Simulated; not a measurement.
# Sm2Ni2Al8, PBE: a self-consistent calculation at fixed positions

Program: an electronic-structure code (development build), plane waves with its own PAW datasets. The cell is strained, with displaced atoms. It was generated, and needn't be a real material.

## Input

Lengths are in Å, energies in eV and positions fractional. Keys for the starting density, mixing and convergence are left out.

```yaml
crystal:
  lattice:
    - [4.124578, 0.004787, 0.036689]
    - [2.053181, -7.715084, 0.090766]
    - [-0.059225, 0.061443, -6.62831]
  atoms:
    - { symbol: Sm, position: [0.383775, 0.235903, 0.760245] }
    - { symbol: Sm, position: [0.626074, 0.756222, 0.253645] }
    - { symbol: Ni, position: [0.729565, 0.537025, 0.750425] }
    - { symbol: Ni, position: [0.272374, 0.456596, 0.264129] }
    - { symbol: Al, position: [0.196828, 0.614866, 0.946454] }
    - { symbol: Al, position: [0.816489, 0.372418, 0.443583] }
    - { symbol: Al, position: [0.821579, 0.383995, 0.047286] }
    - { symbol: Al, position: [0.167655, 0.609215, 0.54538] }
    - { symbol: Al, position: [0.60492, 0.832809, 0.755189] }
    - { symbol: Al, position: [0.425539, 0.155151, 0.236038] }
    - { symbol: Al, position: [0.019329, 0.99401, 0.994993] }
    - { symbol: Al, position: [0.031192, 0.001423, 0.504678] }
kpoints:
  mp_grid: { grid: [5, 3, 3], shift: [0.0, 0.5, 0.5] }
magnetization:
  spin_polarized: false
scf:
  occupations: { method: fermi_dirac }
  lower_state_search: "off"
hamiltonian:
  pseudopotentials: { kind: paw }
  xc: pbe
basis:
  ecutwfc: 420
```

## Result

- Free energy: -32465.8170 eV per cell, -2705.4848 eV per atom (its zero depends on the PAW datasets)
- Energy extrapolated to zero smearing: -32465.0278 eV per cell
- Valence electrons: 92
- k-points at the start of the run: 23
- Spin: not polarised

Electrons near each atom are the smooth valence density's integral over a sphere (radii in Å: Sm 1.40, Ni 1.38, Al 1.40). The spheres may overlap, only waves up to 11 Å⁻¹ are summed, and the values aren't ionic charges.

| Atom | Electrons |
|---|---|
| Sm 1 | 13.81 |
| Sm 2 | 13.80 |
| Ni 3 | 18.08 |
| Ni 4 | 18.10 |
| Al 5 | 2.33 |
| Al 6 | 2.35 |
| Al 7 | 2.36 |
| Al 8 | 2.45 |
| Al 9 | 2.15 |
| Al 10 | 2.12 |
| Al 11 | 1.99 |
| Al 12 | 1.95 |

Long-wave Fourier components of the smooth valence density, as its integral over the cell times exp(-iG·r), in electrons:

| h k l | d, Å | Re | Im |
|---|---|---|---|
| 0 1 0 | 7.716 | -31.3 | -0.67 |
| 0 0 1 | 6.627 | -0.62 | 0.12 |
| 0 1 -1 | 5.074 | -11.0 | -0.99 |
| 0 1 1 | 4.981 | 13.9 | -0.22 |
| 1 0 0 | 3.987 | -17.5 | 0.31 |
| 1 1 0 | 3.982 | -18.0 | -0.16 |
| 0 2 0 | 3.858 | 7.04 | 0.02 |
| 1 1 -1 | 3.447 | -15.4 | -1.18 |
| 1 0 -1 | 3.435 | 14.9 | 0.86 |
| 1 0 1 | 3.398 | -15.5 | 0.62 |
| 1 1 1 | 3.380 | 15.2 | -0.27 |
| 0 2 -1 | 3.362 | -17.4 | -1.51 |
| 0 0 2 | 3.313 | -44.9 | 4.36 |
| 0 2 1 | 3.308 | 14.4 | -0.03 |

This state isn't known to be the ground state.
